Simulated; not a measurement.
# Li4Tl4B4O12N, r2SCAN: a self-consistent calculation at fixed positions

Program: an electronic-structure code (development build), plane waves with its own PAW datasets. The cell is a crystal's, with a point defect. It was generated, and needn't be a real material.

## Input

Lengths are in Å, energies in eV and positions fractional. Keys for the starting density, mixing and convergence are left out.

```yaml
crystal:
  lattice:
    - [7.692213, -4.615391, -0.123776]
    - [2.586057, 4.759446, 0.01624]
    - [1.982712, 1.803658, 6.06142]
  atoms:
    - { symbol: Li, position: [0.366113, 0.496912, 0.16935] }
    - { symbol: Li, position: [0.875592, 0.010877, 0.178128] }
    - { symbol: Li, position: [0.138304, 0.986965, 0.845853] }
    - { symbol: Li, position: [0.618098, 0.489969, 0.828364] }
    - { symbol: Tl, position: [0.183362, 0.91218, 0.343427] }
    - { symbol: Tl, position: [0.687193, 0.404589, 0.356784] }
    - { symbol: Tl, position: [0.32739, 0.583669, 0.648905] }
    - { symbol: Tl, position: [0.816878, 0.089079, 0.625642] }
    - { symbol: B, position: [0.03972, 0.468648, 0.272866] }
    - { symbol: B, position: [0.530749, 0.916806, 0.276235] }
    - { symbol: B, position: [0.467131, 0.075092, 0.73507] }
    - { symbol: B, position: [0.952218, 0.571674, 0.737259] }
    - { symbol: O, position: [0.07997, 0.755151, 0.234644] }
    - { symbol: O, position: [0.560241, 0.257639, 0.215123] }
    - { symbol: O, position: [0.412331, 0.738675, 0.815438] }
    - { symbol: O, position: [0.935287, 0.259156, 0.797947] }
    - { symbol: O, position: [0.164772, 0.237455, 0.307933] }
    - { symbol: O, position: [0.662191, 0.733217, 0.244363] }
    - { symbol: O, position: [0.352322, 0.242914, 0.711332] }
    - { symbol: O, position: [0.822127, 0.718994, 0.730442] }
    - { symbol: O, position: [0.107295, 0.719566, 0.675178] }
    - { symbol: O, position: [0.62447, 0.181441, 0.666852] }
    - { symbol: O, position: [0.363745, 0.797051, 0.337925] }
    - { symbol: O, position: [0.875525, 0.285559, 0.348216] }
    - { symbol: "N", position: [0.928295, 0.729106, 0.980686] }
kpoints:
  mp_grid: { grid: [2, 4, 3], shift: [0.0, 0.5, 0.0] }
magnetization:
  spin_polarized: false
scf:
  occupations: { method: fermi_dirac, width: 0.0237 }
  lower_state_search: "off"
hamiltonian:
  pseudopotentials: { kind: paw }
  xc: r2scan
basis:
  ecutwfc: 500
```

## Result

- Free energy: -54453.6296 eV per cell, -2178.1452 eV per atom (its zero depends on the PAW datasets)
- Energy extrapolated to zero smearing: -54453.6216 eV per cell
- Valence electrons: 153
- k-points at the start of the run: 12
- Spin: not polarised

Electrons near each atom are the smooth valence density's integral over a sphere (radii in Å: Li 1.40, Tl 1.40, B 1.15, O 0.95, N 1.02). The spheres may overlap, only waves up to 11 Å⁻¹ are summed, and the values aren't ionic charges.

| Atom | Electrons |
|---|---|
| Li 1 | 2.77 |
| Li 2 | 2.64 |
| Li 3 | 2.76 |
| Li 4 | 2.69 |
| Tl 5 | 13.96 |
| Tl 6 | 13.32 |
| Tl 7 | 12.75 |
| Tl 8 | 13.02 |
| B 9 | 3.20 |
| B 10 | 3.05 |
| B 11 | 4.04 |
| B 12 | 3.98 |
| O 13 | 6.15 |
| O 14 | 5.77 |
| O 15 | 5.82 |
| O 16 | 5.74 |
| O 17 | 5.96 |
| O 18 | 5.97 |
| O 19 | 6.07 |
| O 20 | 5.95 |
| O 21 | 5.88 |
| O 22 | 6.09 |
| O 23 | 6.11 |
| O 24 | 6.13 |
| N 25 | 4.52 |

Long-wave Fourier components of the smooth valence density, as its integral over the cell times exp(-iG·r), in electrons:

| h k l | d, Å | Re | Im |
|---|---|---|---|
| 1 0 0 | 8.887 | 3.62 | 1.69 |
| 0 0 1 | 6.065 | -27.8 | -0.43 |
| 1 0 1 | 5.345 | 1.00 | 0.77 |
| 0 1 0 | 4.979 | -0.94 | 4.41 |
| 0 1 1 | 4.904 | -2.42 | 6.63 |
| 1 0 -1 | 4.731 | 3.49 | 1.81 |
| 1 -1 0 | 4.521 | -13.0 | -6.91 |
| 2 0 0 | 4.443 | -12.0 | 5.12 |
| 1 1 1 | 4.324 | -37.4 | -1.28 |
| 1 -1 -1 | 4.263 | 28.4 | -3.37 |
| 1 1 0 | 4.186 | 28.9 | 2.53 |
| 2 0 1 | 3.831 | -11.8 | 5.22 |
| 2 -1 0 | 3.474 | 0.24 | -3.50 |
| 2 0 -1 | 3.380 | 47.2 | -0.26 |

This state isn't known to be the ground state.
